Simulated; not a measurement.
# Bi2O9SrTa2, r2SCAN: a self-consistent calculation at fixed positions

Program: an electronic-structure code (development build), plane waves with its own PAW datasets. The cell matches entry 1531920 of the Crystallography Open Database, at 1.000 times its volume per atom.

## Input

Lengths are in Å, energies in eV and positions fractional. Keys for the starting density, mixing and convergence are left out.

```yaml
crystal:
  lattice:
    - [-1.9635, 1.9635, 12.571]
    - [1.9635, -1.9635, 12.571]
    - [1.9635, 1.9635, -12.571]
  atoms:
    - { symbol: Bi, position: [0.2007, 0.2007, 0.0] }
    - { symbol: Bi, position: [0.7993, 0.7993, 0.0] }
    - { symbol: O, position: [0.5, 0.5, 0.0] }
    - { symbol: O, position: [0.3479, 0.3479, 0.0] }
    - { symbol: O, position: [0.6521, 0.6521, 0.0] }
    - { symbol: Sr, position: [0.0, 0.0, 0.0] }
    - { symbol: O, position: [0.75, 0.25, 0.5] }
    - { symbol: O, position: [0.25, 0.75, 0.5] }
    - { symbol: O, position: [0.5756, 0.0756, 0.5] }
    - { symbol: O, position: [0.0756, 0.5756, 0.5] }
    - { symbol: O, position: [0.4244, 0.9244, 0.5] }
    - { symbol: O, position: [0.9244, 0.4244, 0.5] }
    - { symbol: Ta, position: [0.414, 0.414, 0.0] }
    - { symbol: Ta, position: [0.586, 0.586, 0.0] }
kpoints:
  mp_grid: { grid: [5, 5, 6], shift: [0.5, 0.5, 0.5] }
magnetization:
  spin_polarized: false
scf:
  occupations: { method: cold, width: 0.017 }
  lower_state_search: "off"
hamiltonian:
  pseudopotentials: { kind: paw }
  xc: r2scan
basis:
  ecutwfc: 500
```

## Result

- Free energy: -53393.5058 eV per cell, -3813.8218 eV per atom (its zero depends on the PAW datasets)
- Energy extrapolated to zero smearing: -53393.5058 eV per cell
- Valence electrons: 120
- k-points at the start of the run: 45
- Spin: not polarised

Electrons near each atom are the smooth valence density's integral over a sphere (radii in Å: Bi 1.40, O 0.95, Sr 1.40, Ta 1.40). The spheres may overlap, only waves up to 11 Å⁻¹ are summed, and the values aren't ionic charges.

| Atom | Electrons |
|---|---|
| Bi 1 | 12.50 |
| Bi 2 | 12.50 |
| O 3 | 5.76 |
| O 4 | 5.94 |
| O 5 | 5.94 |
| Sr 6 | 8.04 |
| O 7 | 5.69 |
| O 8 | 5.69 |
| O 9 | 5.84 |
| O 10 | 5.84 |
| O 11 | 5.84 |
| O 12 | 5.84 |
| Ta 13 | 12.59 |
| Ta 14 | 12.59 |

Long-wave Fourier components of the smooth valence density, as its integral over the cell times exp(-iG·r), in electrons:

| h k l | d, Å | Re | Im |
|---|---|---|---|
| 1 1 -1 | 12.571 | 1.94 | 0.00 |
| 2 2 -2 | 6.285 | 5.04 | 0.00 |
| 3 3 -3 | 4.190 | -21.4 | 0.00 |
| 1 0 -1 | 3.880 | -13.2 | 0.00 |
| 0 1 0 | 3.880 | -13.2 | 0.00 |
| 0 1 -1 | 3.880 | -13.2 | 0.00 |
| 1 0 0 | 3.880 | -13.2 | 0.00 |
| 2 1 -2 | 3.556 | -3.65 | 0.00 |
| 1 2 -2 | 3.556 | -3.65 | 0.00 |
| 1 2 -1 | 3.556 | -3.65 | 0.00 |
| 2 1 -1 | 3.556 | -3.65 | 0.00 |
| 4 4 -4 | 3.143 | -11.9 | 0.00 |
| 2 3 -3 | 3.095 | 27.6 | 0.00 |
| 3 2 -3 | 3.095 | 27.6 | 0.00 |

This state isn't known to be the ground state.
